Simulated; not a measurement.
# Zr2Ge2Te8, a composed functional: a self-consistent calculation at fixed positions

Program: an electronic-structure code (development build), plane waves with its own PAW datasets. The cell is strained, with displaced atoms. It was generated, and needn't be a real material.

## Input

Lengths are in Å, energies in eV and positions fractional. Keys for the starting density, mixing and convergence are left out.

```yaml
crystal:
  lattice:
    - [3.868751, -0.036199, -0.014884]
    - [2.006829, -7.993335, -0.0379]
    - [0.041126, -0.042049, -11.100094]
  atoms:
    - { symbol: Zr, position: [0.375414, 0.321397, 0.231444] }
    - { symbol: Zr, position: [0.712388, 0.670261, 0.719813] }
    - { symbol: Ge, position: [0.231232, 0.546711, 0.995406] }
    - { symbol: Ge, position: [0.745162, 0.478459, 0.519369] }
    - { symbol: Te, position: [0.008758, 0.034756, 0.246935] }
    - { symbol: Te, position: [0.002252, 0.964622, 0.75449] }
    - { symbol: Te, position: [0.933099, 0.193532, 0.054927] }
    - { symbol: Te, position: [0.063524, 0.814475, 0.543937] }
    - { symbol: Te, position: [0.761114, 0.586393, 0.295351] }
    - { symbol: Te, position: [0.226825, 0.455089, 0.816757] }
    - { symbol: Te, position: [0.39655, 0.205929, 0.530448] }
    - { symbol: Te, position: [0.646152, 0.748237, 0.017149] }
kpoints:
  mp_grid: { grid: [5, 3, 2], shift: [0.0, 0.0, 0.0] }
magnetization:
  spin_polarized: false
scf:
  occupations: { method: fermi_dirac }
  lower_state_search: "off"
hamiltonian:
  pseudopotentials: { kind: paw }
  xc: { exchange: r2scan, correlation: pbe }
basis:
  ecutwfc: 500
```

## Result

- Free energy: -72951.1806 eV per cell, -6079.2650 eV per atom (its zero depends on the PAW datasets)
- Energy extrapolated to zero smearing: -72951.1611 eV per cell
- Valence electrons: 180
- k-points at the start of the run: 16
- Spin: not polarised

Electrons near each atom are the smooth valence density's integral over a sphere (radii in Å: Zr 1.40, Ge 1.40, Te 1.40). The spheres may overlap, only waves up to 11 Å⁻¹ are summed, and the values aren't ionic charges.

| Atom | Electrons |
|---|---|
| Zr 1 | 9.87 |
| Zr 2 | 10.10 |
| Ge 3 | 13.53 |
| Ge 4 | 12.77 |
| Te 5 | 14.26 |
| Te 6 | 14.12 |
| Te 7 | 14.28 |
| Te 8 | 14.18 |
| Te 9 | 14.20 |
| Te 10 | 14.64 |
| Te 11 | 14.02 |
| Te 12 | 14.26 |

Long-wave Fourier components of the smooth valence density, as its integral over the cell times exp(-iG·r), in electrons:

| h k l | d, Å | Re | Im |
|---|---|---|---|
| 0 0 1 | 11.100 | 1.78 | 1.43 |
| 0 1 0 | 7.974 | -18.5 | 5.53 |
| 0 1 1 | 6.499 | -22.3 | -0.89 |
| 0 1 -1 | 6.453 | 11.5 | 4.02 |
| 0 0 2 | 5.550 | 6.45 | -14.0 |
| 0 1 2 | 4.571 | -15.7 | -15.3 |
| 0 1 -2 | 4.539 | -7.71 | 17.0 |
| 0 2 0 | 3.987 | 8.76 | -13.1 |
| 1 1 0 | 3.775 | 4.20 | 1.99 |
| 0 2 1 | 3.761 | -16.9 | -4.90 |
| 1 0 0 | 3.743 | 23.1 | 3.65 |
| 0 2 -1 | 3.743 | 15.8 | -16.5 |
| 0 0 3 | 3.700 | -2.22 | 10.4 |
| 1 1 1 | 3.584 | -16.1 | -0.16 |

This state isn't known to be the ground state.
